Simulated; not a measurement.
# HfF6Rb2, PBEsol: a self-consistent calculation at fixed positions

Program: an electronic-structure code (development build), plane waves with its own PAW datasets. The cell is a slab in vacuum. It was generated, and needn't be a real material.

## Input

Lengths are in Å, energies in eV and positions fractional. Keys for the starting density, mixing and convergence are left out.

```yaml
crystal:
  lattice:
    - [6.077644, 0.0, 0.0]
    - [-0.135117, -4.830594, 0.0]
    - [0.0, 0.0, 21.67914272]
  atoms:
    - { symbol: Hf, position: [0.613564, 0.002594, 0.55299769] }
    - { symbol: F, position: [0.864976, 0.170156, 0.52150924] }
    - { symbol: F, position: [0.096619, 0.191247, 0.39208193] }
    - { symbol: F, position: [0.364303, 0.194589, 0.51487507] }
    - { symbol: F, position: [0.367426, 0.773628, 0.60791808] }
    - { symbol: F, position: [0.890781, 0.782288, 0.59974822] }
    - { symbol: F, position: [0.620871, 0.80583, 0.47809326] }
    - { symbol: Rb, position: [0.140766, 0.649008, 0.47958624] }
    - { symbol: Rb, position: [0.592543, 0.290857, 0.3964118] }
kpoints:
  mp_grid: { grid: [3, 4, 1], shift: [0.5, 0.0, 0.0] }
magnetization:
  spin_polarized: false
scf:
  occupations: { method: fermi_dirac }
  lower_state_search: "off"
hamiltonian:
  pseudopotentials: { kind: paw }
  xc: pbesol
efield:
  axis: 3
  dipole_correction: true
basis:
  ecutwfc: 420
```

## Result

- Free energy: -26843.6451 eV per cell, -2982.6272 eV per atom (its zero depends on the PAW datasets)
- Energy extrapolated to zero smearing: -26843.6451 eV per cell
- Valence electrons: 86
- k-points at the start of the run: 7
- Spin: not polarised

Electrons near each atom are the smooth valence density's integral over a sphere (radii in Å: Hf 1.40, F 0.96, Rb 1.40). The spheres may overlap, only waves up to 11 Å⁻¹ are summed, and the values aren't ionic charges.

| Atom | Electrons |
|---|---|
| Hf 1 | 24.54 |
| F 2 | 6.78 |
| F 3 | 6.62 |
| F 4 | 6.72 |
| F 5 | 6.62 |
| F 6 | 6.62 |
| F 7 | 6.77 |
| Rb 8 | 7.45 |
| Rb 9 | 7.43 |

Long-wave Fourier components of the smooth valence density, as its integral over the cell times exp(-iG·r), in electrons:

| h k l | d, Å | Re | Im |
|---|---|---|---|
| 0 0 1 | 21.679 | -77.3 | 6.78 |
| 0 0 2 | 10.840 | 54.9 | -13.1 |
| 0 0 3 | 7.226 | -27.6 | 18.1 |
| 1 0 0 | 6.075 | -16.7 | 12.9 |
| 1 0 1 | 5.850 | 11.2 | -17.6 |
| 1 0 -1 | 5.850 | 20.4 | -7.32 |
| 0 0 4 | 5.420 | 5.22 | -20.8 |
| 1 0 2 | 5.300 | -4.48 | 20.2 |
| 1 0 -2 | 5.300 | -22.1 | 1.72 |
| 0 1 0 | 4.831 | 28.3 | -0.32 |
| 0 1 1 | 4.715 | -38.8 | 8.86 |
| 0 1 -1 | 4.715 | -13.7 | -8.13 |
| 1 0 3 | 4.650 | -2.32 | -19.9 |
| 1 0 -3 | 4.650 | 21.7 | 3.36 |

This state isn't known to be the ground state.
